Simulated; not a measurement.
# P2KPd, r2SCAN: a self-consistent calculation at fixed positions

Program: an electronic-structure code (development build), plane waves with its own PAW datasets. The cell is a known structure type with other elements put in, at an estimated volume. It was generated, and needn't be a real material.

## Input

Lengths are in Å, energies in eV and positions fractional. Keys for the starting density, mixing and convergence are left out.

```yaml
crystal:
  lattice:
    - [3.84141353, 0.0, 0.0]
    - [0.0, 6.2673431, 0.0]
    - [0.0, 0.0, 3.2199297]
  atoms:
    - { symbol: P, position: [0.0, 0.247, 0.5] }
    - { symbol: P, position: [0.0, 0.753, 0.5] }
    - { symbol: K, position: [0.5, 0.5, 0.0] }
    - { symbol: Pd, position: [0.0, 0.0, 0.0] }
kpoints:
  mp_grid: { grid: [5, 3, 6], shift: [0.5, 0.0, 0.5] }
magnetization:
  spin_polarized: false
scf:
  occupations: { method: gaussian, width: 0.0128 }
  lower_state_search: "off"
hamiltonian:
  pseudopotentials: { kind: paw }
  xc: r2scan
basis:
  ecutwfc: 500
```

## Result

- Free energy: -10045.1370 eV per cell, -2511.2842 eV per atom (its zero depends on the PAW datasets)
- Energy extrapolated to zero smearing: -10045.1365 eV per cell
- Valence electrons: 37
- k-points at the start of the run: 18
- Spin: not polarised

Electrons near each atom are the smooth valence density's integral over a sphere (radii in Å: P 1.39, K 1.40, Pd 1.40). The spheres may overlap, only waves up to 11 Å⁻¹ are summed, and the values aren't ionic charges.

| Atom | Electrons |
|---|---|
| P 1 | 4.71 |
| P 2 | 4.71 |
| K 3 | 8.04 |
| Pd 4 | 17.86 |

Long-wave Fourier components of the smooth valence density, as its integral over the cell times exp(-iG·r), in electrons:

| h k l | d, Å | Re | Im |
|---|---|---|---|
| 0 1 0 | 6.267 | 8.67 | 0.00 |
| 1 0 0 | 3.841 | 12.7 | 0.00 |
| 1 1 0 | 3.275 | 17.8 | 0.00 |
| 1 -1 0 | 3.275 | 17.8 | 0.00 |
| 0 0 1 | 3.220 | 13.5 | 0.00 |
| 0 2 0 | 3.134 | 13.4 | 0.00 |
| 0 1 1 | 2.864 | 6.37 | 0.00 |
| 0 1 -1 | 2.864 | 6.37 | 0.00 |
| 1 0 1 | 2.468 | 3.59 | 0.00 |
| 1 0 -1 | 2.468 | 3.59 | 0.00 |
| 1 2 0 | 2.428 | 3.67 | 0.00 |
| 1 -2 0 | 2.428 | 3.67 | 0.00 |
| 1 1 1 | 2.296 | 12.7 | 0.00 |
| 1 1 -1 | 2.296 | 12.7 | 0.00 |

This state isn't known to be the ground state.
